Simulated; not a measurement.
# Hg2W2O8, PBE: a self-consistent calculation at fixed positions

Program: an electronic-structure code (development build), plane waves with its own PAW datasets. The cell is a known structure type with other elements put in, at an estimated volume. It was generated, and needn't be a real material.

## Input

Lengths are in Å, energies in eV and positions fractional. Keys for the starting density, mixing and convergence are left out.

```yaml
crystal:
  lattice:
    - [0.0, 5.373581, 0.0]
    - [5.373581, 0.0, 0.0]
    - [2.68679, 2.68679, -5.925597]
  atoms:
    - { symbol: Hg, position: [0.875, 0.625, 0.75] }
    - { symbol: Hg, position: [0.125, 0.375, 0.25] }
    - { symbol: W, position: [0.375, 0.125, 0.75] }
    - { symbol: W, position: [0.625, 0.875, 0.25] }
    - { symbol: O, position: [0.1552, 0.2747, 0.914] }
    - { symbol: O, position: [0.7747, 0.9308, 0.414] }
    - { symbol: O, position: [0.4308, 0.8113, 0.914] }
    - { symbol: O, position: [0.3113, 0.6552, 0.414] }
    - { symbol: O, position: [0.8448, 0.7253, 0.086] }
    - { symbol: O, position: [0.2253, 0.0692, 0.586] }
    - { symbol: O, position: [0.5692, 0.1887, 0.086] }
    - { symbol: O, position: [0.6887, 0.3448, 0.586] }
kpoints:
  mp_grid: { grid: [4, 4, 3], shift: [0.5, 0.5, 0.0] }
magnetization:
  spin_polarized: false
scf:
  occupations: { method: gaussian, width: 0.1253 }
  lower_state_search: "off"
hamiltonian:
  pseudopotentials: { kind: paw }
  xc: pbe
basis:
  ecutwfc: 420
```

## Result

- Free energy: -52933.3034 eV per cell, -4411.1086 eV per atom (its zero depends on the PAW datasets)
- Energy extrapolated to zero smearing: -52933.3034 eV per cell
- Valence electrons: 116
- k-points at the start of the run: 24
- Spin: not polarised

Electrons near each atom are the smooth valence density's integral over a sphere (radii in Å: Hg 1.40, W 1.40, O 0.95). The spheres may overlap, only waves up to 11 Å⁻¹ are summed, and the values aren't ionic charges.

| Atom | Electrons |
|---|---|
| Hg 1 | 18.18 |
| Hg 2 | 18.18 |
| W 3 | 14.51 |
| W 4 | 14.51 |
| O 5 | 5.77 |
| O 6 | 5.77 |
| O 7 | 5.77 |
| O 8 | 5.77 |
| O 9 | 5.77 |
| O 10 | 5.77 |
| O 11 | 5.77 |
| O 12 | 5.77 |

Long-wave Fourier components of the smooth valence density, as its integral over the cell times exp(-iG·r), in electrons:

| h k l | d, Å | Re | Im |
|---|---|---|---|
| 0 1 1 | 4.894 | -2.23 | 0.00 |
| 1 0 1 | 4.894 | -2.23 | 0.00 |
| 0 1 0 | 4.894 | -2.23 | 0.00 |
| 1 0 0 | 4.894 | 2.23 | 0.00 |
| 1 1 2 | 3.199 | 42.8 | 0.00 |
| 1 -1 1 | 3.199 | 42.8 | 0.00 |
| 1 -1 -1 | 3.199 | -42.8 | 0.00 |
| 1 1 0 | 3.199 | -42.8 | 0.00 |
| 0 1 2 | 3.183 | 0.40 | 0.00 |
| 0 1 -1 | 3.183 | 0.40 | 0.00 |
| 1 0 2 | 3.183 | -0.40 | 0.00 |
| 1 0 -1 | 3.183 | 0.40 | 0.00 |
| 0 0 2 | 2.963 | -22.2 | 0.00 |
| 0 2 1 | 2.687 | 16.6 | 0.00 |

This state isn't known to be the ground state.
